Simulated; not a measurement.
# BAsOs4, r2SCAN with spin-orbit coupling: a self-consistent calculation at fixed positions

Program: an electronic-structure code (development build), plane waves with its own PAW datasets. The cell is a known structure type with other elements put in, then strained and with its atoms displaced. It was generated, and needn't be a real material.

## Input

Lengths are in Å, energies in eV and positions fractional. Keys for the starting density, mixing and convergence are left out.

```yaml
crystal:
  lattice:
    - [-2.684659, 2.566111, 3.520475]
    - [2.574703, -2.772646, 3.591745]
    - [2.663925, 2.751913, -3.672888]
  atoms:
    - { symbol: B, position: [0.042635, 0.033123, 0.044844] }
    - { symbol: As, position: [0.263111, 0.732799, 0.489275] }
    - { symbol: Os, position: [0.440285, 0.364756, 0.541615] }
    - { symbol: Os, position: [0.642749, 0.188263, 0.065274] }
    - { symbol: Os, position: [0.912737, 0.9482, 0.53286] }
    - { symbol: Os, position: [0.10314, 0.580428, 0.95334] }
kpoints:
  mp_grid: { grid: [4, 4, 5], shift: [0.5, 0.5, 0.0] }
magnetization:
  noncollinear: true
  spin_orbit: true
scf:
  occupations: { method: fermi_dirac }
hamiltonian:
  pseudopotentials: { kind: paw_fr }
  xc: r2scan
basis:
  ecutwfc: 500
```

## Result

- Free energy: -50501.5973 eV per cell, -8416.9329 eV per atom (its zero depends on the PAW datasets)
- Energy extrapolated to zero smearing: -50501.4956 eV per cell
- Valence electrons: 82
- k-points at the start of the run: 40
- Spin: spinor wavefunctions, with every site's spin moment under 0.01 μB

Electrons near each atom are the smooth valence density's integral over a sphere (radii in Å: B 1.15, As 1.40, Os 1.40). The spheres may overlap, only waves up to 11 Å⁻¹ are summed, and the values aren't ionic charges.

| Atom | Electrons |
|---|---|
| B 1 | 3.04 |
| As 2 | 15.43 |
| Os 3 | 14.92 |
| Os 4 | 14.67 |
| Os 5 | 14.81 |
| Os 6 | 14.88 |

Long-wave Fourier components of the smooth valence density, as its integral over the cell times exp(-iG·r), in electrons:

| h k l | d, Å | Re | Im |
|---|---|---|---|
| 0 1 -1 | 4.376 | -2.23 | -7.11 |
| 1 0 -1 | 4.279 | 1.27 | 6.81 |
| 0 1 0 | 4.153 | -1.77 | 1.18 |
| 1 0 0 | 4.140 | 2.08 | -8.54 |
| 1 -1 0 | 3.746 | -10.2 | -2.11 |
| 0 0 1 | 3.712 | -10.3 | 2.60 |
| 1 1 -1 | 3.550 | -15.6 | 1.29 |
| 1 -1 1 | 2.656 | -19.3 | 3.47 |
| 1 1 -2 | 2.650 | 10.1 | 29.7 |
| 1 -1 -1 | 2.618 | -17.8 | -5.32 |
| 0 2 -1 | 2.601 | 7.16 | -26.3 |
| 2 0 -1 | 2.554 | 5.05 | -30.9 |
| 1 1 0 | 2.489 | 17.3 | 25.1 |
| 0 1 -2 | 2.284 | 7.20 | 9.87 |

This state isn't known to be the ground state.
